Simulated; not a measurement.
# Hf2Ge2F8, a composed functional: a self-consistent calculation at fixed positions

Program: an electronic-structure code (development build), plane waves with its own PAW datasets. The cell is a slab in vacuum. It was generated, and needn't be a real material.

## Input

Lengths are in Å, energies in eV and positions fractional. Keys for the starting density, mixing and convergence are left out.

```yaml
crystal:
  lattice:
    - [5.797778, 0.0, 0.0]
    - [-1.729303, -5.536982, 0.0]
    - [0.0, 0.0, 20.39550855]
  atoms:
    - { symbol: Hf, position: [0.836253, 0.703378, 0.41675842] }
    - { symbol: Hf, position: [0.612107, 0.822392, 0.58324158] }
    - { symbol: Ge, position: [0.991742, 0.471847, 0.53131464] }
    - { symbol: Ge, position: [0.3611, 0.047315, 0.48261382] }
    - { symbol: F, position: [0.129131, 0.985871, 0.4263884] }
    - { symbol: F, position: [0.79859, 0.636616, 0.521492] }
    - { symbol: F, position: [0.508805, 0.349817, 0.43323006] }
    - { symbol: F, position: [0.049874, 0.437895, 0.43810162] }
    - { symbol: F, position: [0.299832, 0.58792, 0.56849573] }
    - { symbol: F, position: [0.338661, 0.089875, 0.5501745] }
    - { symbol: F, position: [0.953762, 0.247598, 0.55651032] }
    - { symbol: F, position: [0.576661, 0.888891, 0.46839677] }
kpoints:
  mp_grid: { grid: [3, 3, 1], shift: [0.5, 0.0, 0.0] }
magnetization:
  spin_polarized: false
scf:
  occupations: { method: fermi_dirac }
  lower_state_search: "off"
hamiltonian:
  pseudopotentials: { kind: paw }
  xc: { exchange: rpw86, correlation: lyp }
efield:
  axis: 3
  dipole_correction: true
basis:
  ecutwfc: 420
```

## Result

- Free energy: -46727.8462 eV per cell, -3893.9872 eV per atom (its zero depends on the PAW datasets)
- Energy extrapolated to zero smearing: -46727.6084 eV per cell
- Valence electrons: 136
- k-points at the start of the run: 5
- Spin: not polarised

Electrons near each atom are the smooth valence density's integral over a sphere (radii in Å: Hf 1.40, Ge 1.40, F 0.96). The spheres may overlap, only waves up to 11 Å⁻¹ are summed, and the values aren't ionic charges.

| Atom | Electrons |
|---|---|
| Hf 1 | 23.89 |
| Hf 2 | 23.99 |
| Ge 3 | 17.04 |
| Ge 4 | 16.57 |
| F 5 | 6.86 |
| F 6 | 6.92 |
| F 7 | 6.69 |
| F 8 | 6.70 |
| F 9 | 6.82 |
| F 10 | 7.13 |
| F 11 | 7.28 |
| F 12 | 6.80 |

Long-wave Fourier components of the smooth valence density, as its integral over the cell times exp(-iG·r), in electrons:

| h k l | d, Å | Re | Im |
|---|---|---|---|
| 0 0 1 | 20.395 | -124 | -0.34 |
| 0 0 2 | 10.198 | 91.6 | 0.33 |
| 0 0 3 | 6.798 | -48.7 | 0.34 |
| 0 1 0 | 5.537 | 0.27 | 31.3 |
| 1 0 0 | 5.534 | -0.20 | 18.1 |
| 0 1 1 | 5.344 | -0.45 | -22.9 |
| 0 1 -1 | 5.344 | -0.09 | -29.6 |
| 1 0 1 | 5.341 | 1.72 | -25.6 |
| 1 0 -1 | 5.341 | -1.88 | -3.65 |
| 0 0 4 | 5.099 | 6.66 | -1.74 |
| 0 1 2 | 4.866 | 0.54 | 8.29 |
| 0 1 -2 | 4.866 | 0.14 | 17.9 |
| 1 0 2 | 4.864 | -2.21 | 23.2 |
| 1 0 -2 | 4.864 | 3.68 | -11.9 |

This state isn't known to be the ground state.
